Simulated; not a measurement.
# Ni4As4Se4, r2SCAN: a self-consistent calculation at fixed positions

Program: an electronic-structure code (development build), plane waves with its own PAW datasets. The cell is a slab in vacuum. It was generated, and needn't be a real material.

## Input

Lengths are in Å, energies in eV and positions fractional. Keys for the starting density, mixing and convergence are left out.

```yaml
crystal:
  lattice:
    - [5.962634, 0.0, 0.0]
    - [-0.078599, -5.968936, 0.0]
    - [0.0, 0.0, 21.63963833]
  atoms:
    - { symbol: Ni, position: [0.988248, 0.011753, 0.58080203] }
    - { symbol: Ni, position: [0.503731, 0.019058, 0.43832191] }
    - { symbol: Ni, position: [0.075229, 0.494734, 0.43470621] }
    - { symbol: Ni, position: [0.508521, 0.459053, 0.56999484] }
    - { symbol: As, position: [0.642587, 0.631154, 0.47468617] }
    - { symbol: As, position: [0.11401, 0.379683, 0.53434617] }
    - { symbol: As, position: [0.392425, 0.859811, 0.60263901] }
    - { symbol: As, position: [0.918581, 0.177024, 0.4008788] }
    - { symbol: Se, position: [0.370984, 0.402431, 0.39279769] }
    - { symbol: Se, position: [0.868043, 0.647201, 0.60720231] }
    - { symbol: Se, position: [0.568917, 0.118484, 0.51927366] }
    - { symbol: Se, position: [0.156803, 0.930393, 0.47067825] }
kpoints:
  mp_grid: { grid: [3, 3, 1], shift: [0.5, 0.0, 0.0] }
magnetization:
  spin_polarized: false
scf:
  occupations: { method: fermi_dirac }
  lower_state_search: "off"
hamiltonian:
  pseudopotentials: { kind: paw }
  xc: r2scan
efield:
  axis: 3
  dipole_correction: true
basis:
  ecutwfc: 500
```

## Result

- Free energy: -64747.5732 eV per cell, -5395.6311 eV per atom (its zero depends on the PAW datasets)
- Energy extrapolated to zero smearing: -64747.4543 eV per cell
- Valence electrons: 196
- k-points at the start of the run: 5
- Spin: not polarised

Electrons near each atom are the smooth valence density's integral over a sphere (radii in Å: Ni 1.38, As 1.40, Se 1.40). The spheres may overlap, only waves up to 11 Å⁻¹ are summed, and the values aren't ionic charges.

| Atom | Electrons |
|---|---|
| Ni 1 | 17.38 |
| Ni 2 | 18.35 |
| Ni 3 | 18.09 |
| Ni 4 | 17.58 |
| As 5 | 13.79 |
| As 6 | 13.99 |
| As 7 | 13.79 |
| As 8 | 13.92 |
| Se 9 | 15.19 |
| Se 10 | 14.96 |
| Se 11 | 15.71 |
| Se 12 | 15.08 |

Long-wave Fourier components of the smooth valence density, as its integral over the cell times exp(-iG·r), in electrons:

| h k l | d, Å | Re | Im |
|---|---|---|---|
| 0 0 1 | 21.640 | -174 | 2.53 |
| 0 0 2 | 10.820 | 116 | -3.18 |
| 0 0 3 | 7.213 | -45.3 | 1.01 |
| 0 1 0 | 5.969 | -0.93 | -9.42 |
| 1 0 0 | 5.962 | -4.08 | -11.0 |
| 0 1 1 | 5.754 | -18.4 | 12.5 |
| 0 1 -1 | 5.754 | 17.7 | 5.64 |
| 1 0 1 | 5.748 | -2.68 | 10.9 |
| 1 0 -1 | 5.748 | 12.2 | 8.86 |
| 0 0 4 | 5.410 | -15.9 | 3.58 |
| 0 1 2 | 5.226 | 29.1 | -12.4 |
| 0 1 -2 | 5.226 | -22.2 | -3.53 |
| 1 0 2 | 5.222 | 5.14 | -8.09 |
| 1 0 -2 | 5.222 | -18.4 | -5.95 |

This state isn't known to be the ground state.
